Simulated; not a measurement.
# Be2Br4, r2SCAN: a self-consistent calculation at fixed positions

Program: an electronic-structure code (development build), plane waves with its own PAW datasets. The cell is a known structure type with other elements put in, at an estimated volume. It was generated, and needn't be a real material.

## Input

Lengths are in Å, energies in eV and positions fractional. Keys for the starting density, mixing and convergence are left out.

```yaml
crystal:
  lattice:
    - [3.446435, 0.0, 0.0]
    - [-1.723217, 2.984703, 0.0]
    - [0.0, 0.0, 12.7709]
  atoms:
    - { symbol: Be, position: [0.0, 0.0, 0.25] }
    - { symbol: Be, position: [0.0, 0.0, 0.75] }
    - { symbol: Br, position: [0.3333, 0.6667, 0.118] }
    - { symbol: Br, position: [0.6666, 0.3333, 0.618] }
    - { symbol: Br, position: [0.3333, 0.6667, 0.382] }
    - { symbol: Br, position: [0.6667, 0.3334, 0.882] }
kpoints:
  mp_grid: { grid: [6, 6, 2], shift: [0.0, 0.0, 0.0] }
magnetization:
  spin_polarized: false
scf:
  occupations: { method: fermi_dirac }
  lower_state_search: "off"
hamiltonian:
  pseudopotentials: { kind: paw }
  xc: r2scan
basis:
  ecutwfc: 500
```

## Result

- Free energy: -11361.0187 eV per cell, -1893.5031 eV per atom (its zero depends on the PAW datasets)
- Energy extrapolated to zero smearing: -11361.0187 eV per cell
- Valence electrons: 32
- k-points at the start of the run: 26
- Spin: not polarised

Electrons near each atom are the smooth valence density's integral over a sphere (radii in Å: Be 1.31, Br 1.40). The spheres may overlap, only waves up to 11 Å⁻¹ are summed, and the values aren't ionic charges.

| Atom | Electrons |
|---|---|
| Be 1 | 1.21 |
| Be 2 | 1.21 |
| Br 3 | 6.10 |
| Br 4 | 6.10 |
| Br 5 | 6.10 |
| Br 6 | 6.10 |

Long-wave Fourier components of the smooth valence density, as its integral over the cell times exp(-iG·r), in electrons:

| h k l | d, Å | Re | Im |
|---|---|---|---|
| 0 0 2 | 6.386 | -0.64 | 0.00 |
| 0 0 4 | 3.193 | -11.9 | 0.00 |
| 0 1 0 | 2.985 | -4.96 | 0.00 |
| 1 0 0 | 2.985 | -4.96 | 0.00 |
| 1 -1 0 | 2.985 | -4.96 | 0.00 |
| 0 1 1 | 2.906 | 6.39 | 0.00 |
| 0 1 -1 | 2.906 | -6.40 | 0.00 |
| 1 0 1 | 2.906 | -6.39 | 0.00 |
| 1 0 -1 | 2.906 | 6.40 | 0.00 |
| 1 -1 1 | 2.906 | 6.40 | 0.00 |
| 1 -1 -1 | 2.906 | -6.40 | 0.00 |
| 1 0 2 | 2.704 | -0.79 | 0.00 |
| 1 0 -2 | 2.704 | -0.79 | 0.00 |
| 0 1 2 | 2.704 | -0.79 | 0.00 |

This state isn't known to be the ground state.
